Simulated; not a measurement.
# Se8Cd2Sn2Ni4, r2SCAN: a self-consistent calculation at fixed positions

Program: an electronic-structure code (development build), plane waves with its own PAW datasets. The cell is a known structure type with other elements put in, at an estimated volume. It was generated, and needn't be a real material.

## Input

Lengths are in Å, energies in eV and positions fractional. Keys for the starting density, mixing and convergence are left out.

```yaml
crystal:
  lattice:
    - [8.282493, 0.0, 0.0]
    - [0.0, 7.185143, 0.0]
    - [0.0, 0.0, 6.842626]
  atoms:
    - { symbol: Se, position: [0.0, 0.637, 0.148] }
    - { symbol: Se, position: [0.5, 0.363, 0.648] }
    - { symbol: Cd, position: [0.0, 0.6398, 0.53] }
    - { symbol: Cd, position: [0.5, 0.3602, 0.03] }
    - { symbol: Se, position: [0.256, 0.178, 0.13] }
    - { symbol: Se, position: [0.244, 0.822, 0.63] }
    - { symbol: Se, position: [0.744, 0.178, 0.13] }
    - { symbol: Se, position: [0.756, 0.822, 0.63] }
    - { symbol: Sn, position: [0.0, 0.339, 0.03] }
    - { symbol: Sn, position: [0.5, 0.661, 0.53] }
    - { symbol: Ni, position: [0.2505, 0.1579, 0.502] }
    - { symbol: Ni, position: [0.2495, 0.8421, 0.002] }
    - { symbol: Ni, position: [0.7495, 0.1579, 0.502] }
    - { symbol: Ni, position: [0.7505, 0.8421, 0.002] }
    - { symbol: Se, position: [0.0, 0.32, 0.663] }
    - { symbol: Se, position: [0.5, 0.68, 0.163] }
kpoints:
  mp_grid: { grid: [2, 3, 3], shift: [0.0, 0.5, 0.0] }
magnetization:
  spin_polarized: false
scf:
  occupations: { method: fermi_dirac }
  lower_state_search: "off"
hamiltonian:
  pseudopotentials: { kind: paw }
  xc: r2scan
basis:
  ecutwfc: 500
```

## Result

- Free energy: -95819.7519 eV per cell, -5988.7345 eV per atom (its zero depends on the PAW datasets)
- Energy extrapolated to zero smearing: -95819.4073 eV per cell
- Valence electrons: 268
- k-points at the start of the run: 8
- Spin: not polarised

Electrons near each atom are the smooth valence density's integral over a sphere (radii in Å: Se 1.40, Cd 1.40, Sn 1.40, Ni 1.38). The spheres may overlap, only waves up to 11 Å⁻¹ are summed, and the values aren't ionic charges.

| Atom | Electrons |
|---|---|
| Se 1 | 15.22 |
| Se 2 | 15.22 |
| Cd 3 | 18.93 |
| Cd 4 | 18.93 |
| Se 5 | 15.18 |
| Se 6 | 15.18 |
| Se 7 | 15.18 |
| Se 8 | 15.18 |
| Sn 9 | 12.51 |
| Sn 10 | 12.51 |
| Ni 11 | 17.17 |
| Ni 12 | 17.17 |
| Ni 13 | 17.17 |
| Ni 14 | 17.17 |
| Se 15 | 15.16 |
| Se 16 | 15.16 |

Long-wave Fourier components of the smooth valence density, as its integral over the cell times exp(-iG·r), in electrons:

| h k l | d, Å | Re | Im |
|---|---|---|---|
| 0 1 0 | 7.185 | -5.39 | 0.00 |
| 1 1 0 | 5.428 | 0.00 | 5.37 |
| 1 -1 0 | 5.428 | 0.00 | -5.37 |
| 1 0 1 | 5.275 | -10.8 | 5.24 |
| 1 0 -1 | 5.275 | -10.8 | -5.24 |
| 0 1 1 | 4.955 | -5.71 | 1.53 |
| 0 1 -1 | 4.955 | 5.71 | 1.53 |
| 1 1 1 | 4.252 | 4.62 | 2.92 |
| 1 1 -1 | 4.252 | 4.62 | -2.92 |
| 1 -1 1 | 4.252 | 4.62 | 2.92 |
| 1 -1 -1 | 4.252 | 4.62 | -2.92 |
| 2 0 0 | 4.141 | -9.54 | 0.00 |
| 0 2 0 | 3.593 | -86.0 | 0.00 |
| 2 1 0 | 3.588 | -108 | 0.00 |

This state isn't known to be the ground state.
